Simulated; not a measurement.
# Si4Ta4Ir4, PBE: a self-consistent calculation at fixed positions

Program: an electronic-structure code (development build), plane waves with its own PAW datasets. The cell is strained, with displaced atoms. It was generated, and needn't be a real material.

## Input

Lengths are in Å, energies in eV and positions fractional. Keys for the starting density, mixing and convergence are left out.

```yaml
crystal:
  lattice:
    - [6.310762, 0.022313, -0.010946]
    - [0.013242, 3.752935, 0.005273]
    - [-0.012467, 0.01012, 7.197148]
  atoms:
    - { symbol: Si, position: [0.706102, 0.262608, 0.356466] }
    - { symbol: Si, position: [0.799413, 0.777417, 0.854093] }
    - { symbol: Si, position: [0.272501, 0.305012, 0.111991] }
    - { symbol: Si, position: [0.253599, 0.715959, 0.615027] }
    - { symbol: Ta, position: [0.989311, 0.232858, 0.682277] }
    - { symbol: Ta, position: [0.521674, 0.714804, 0.179274] }
    - { symbol: Ta, position: [0.490245, 0.247351, 0.8272] }
    - { symbol: Ta, position: [0.983602, 0.755089, 0.306745] }
    - { symbol: Ir, position: [0.38491, 0.234242, 0.433088] }
    - { symbol: Ir, position: [0.151936, 0.768878, 0.949239] }
    - { symbol: Ir, position: [0.829528, 0.246673, 0.054817] }
    - { symbol: Ir, position: [0.655015, 0.78176, 0.554036] }
kpoints:
  mp_grid: { grid: [3, 5, 3], shift: [0.0, 0.0, 0.5] }
magnetization:
  spin_polarized: false
scf:
  occupations: { method: fermi_dirac }
  lower_state_search: "off"
hamiltonian:
  pseudopotentials: { kind: paw }
  xc: pbe
basis:
  ecutwfc: 420
```

## Result

- Free energy: -90018.5076 eV per cell, -7501.5423 eV per atom (its zero depends on the PAW datasets)
- Energy extrapolated to zero smearing: -90018.4409 eV per cell
- Valence electrons: 136
- k-points at the start of the run: 23
- Spin: not polarised

Electrons near each atom are the smooth valence density's integral over a sphere (radii in Å: Si 1.40, Ta 1.40, Ir 1.40). The spheres may overlap, only waves up to 11 Å⁻¹ are summed, and the values aren't ionic charges.

| Atom | Electrons |
|---|---|
| Si 1 | 5.14 |
| Si 2 | 4.64 |
| Si 3 | 4.58 |
| Si 4 | 4.13 |
| Ta 5 | 11.39 |
| Ta 6 | 11.66 |
| Ta 7 | 11.32 |
| Ta 8 | 11.26 |
| Ir 9 | 16.68 |
| Ir 10 | 16.56 |
| Ir 11 | 16.57 |
| Ir 12 | 16.58 |

Long-wave Fourier components of the smooth valence density, as the integral over the cell of the density times exp(-iG·r), in electrons:

| h k l | d, Å | Re | Im |
|---|---|---|---|
| 0 0 1 | 7.197 | 2.07 | -1.97 |
| 1 0 0 | 6.311 | -4.21 | 5.89 |
| 1 0 -1 | 4.753 | 12.5 | -5.24 |
| 1 0 1 | 4.737 | 16.9 | 1.01 |
| 0 1 0 | 3.753 | 3.84 | -0.41 |
| 0 0 2 | 3.599 | 14.1 | 0.44 |
| 0 1 1 | 3.332 | 4.74 | 2.85 |
| 0 1 -1 | 3.324 | -9.91 | -3.51 |
| 1 1 0 | 3.236 | 2.31 | 5.29 |
| 1 -1 0 | 3.216 | 0.74 | -3.26 |
| 2 0 0 | 3.155 | 10.9 | 1.45 |
| 1 0 -2 | 3.131 | -20.1 | 2.70 |
| 1 0 2 | 3.121 | 14.8 | -2.42 |
| 1 1 1 | 2.952 | 29.8 | -1.40 |

This state isn't known to be the ground state.
